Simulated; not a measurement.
# SnLuAg, PBEsol with spin-orbit coupling: a self-consistent calculation at fixed positions

Program: an electronic-structure code (development build), plane waves with its own PAW datasets. The cell is a known structure type with other elements put in, at an estimated volume. It was generated, and needn't be a real material.

## Input

Lengths are in Å, energies in eV and positions fractional. Keys for the starting density, mixing and convergence are left out.

```yaml
crystal:
  lattice:
    - [0.0, 3.26465, 3.26465]
    - [3.26465, 0.0, 3.26465]
    - [3.26465, 3.26465, 0.0]
  atoms:
    - { symbol: Sn, position: [0.0, 0.0, 0.0] }
    - { symbol: Lu, position: [0.5, 0.5, 0.5] }
    - { symbol: Ag, position: [0.25, 0.25, 0.25] }
kpoints:
  mp_grid: { grid: [5, 5, 5], shift: [0.0, 0.0, 0.0] }
magnetization:
  noncollinear: true
  spin_orbit: true
scf:
  occupations: { method: fermi_dirac, width: 0.0394 }
hamiltonian:
  pseudopotentials: { kind: paw_fr }
  xc: pbesol
basis:
  ecutwfc: 420
```

## Result

- Free energy: -28106.1741 eV per cell, -9368.7247 eV per atom (its zero depends on the PAW datasets)
- Energy extrapolated to zero smearing: -28106.1722 eV per cell
- Valence electrons: 58
- k-points at the start of the run: 10
- Spin: spinor wavefunctions, with every site's spin moment under 0.01 μB

Electrons near each atom are the smooth valence density's integral over a sphere (radii in Å: Sn 1.40, Lu 1.40, Ag 1.40). The spheres may overlap, only waves up to 11 Å⁻¹ are summed, and the values aren't ionic charges.

| Atom | Electrons |
|---|---|
| Sn 1 | 12.40 |
| Lu 2 | 22.86 |
| Ag 3 | 18.37 |

Long-wave Fourier components of the smooth valence density, as the integral over the cell of the density times exp(-iG·r), in electrons:

| h k l | d, Å | Re | Im |
|---|---|---|---|
| 0 0 1 | 3.770 | -9.51 | -14.5 |
| 0 1 0 | 3.770 | -9.51 | -14.5 |
| 1 0 0 | 3.770 | -9.51 | -14.5 |
| 1 1 1 | 3.770 | -9.51 | 14.5 |
| 0 1 1 | 3.265 | 13.4 | 0.00 |
| 1 0 1 | 3.265 | 13.4 | 0.00 |
| 1 1 0 | 3.265 | 13.4 | 0.00 |
| 0 1 -1 | 2.308 | 30.4 | 0.00 |
| 1 0 -1 | 2.308 | 30.4 | 0.00 |
| 1 1 2 | 2.308 | 30.4 | 0.00 |
| 1 2 1 | 2.308 | 30.4 | 0.00 |
| 1 -1 0 | 2.308 | 30.4 | 0.00 |
| 2 1 1 | 2.308 | 30.4 | 0.00 |
| 0 1 2 | 1.969 | -7.31 | 8.01 |

This state isn't known to be the ground state.
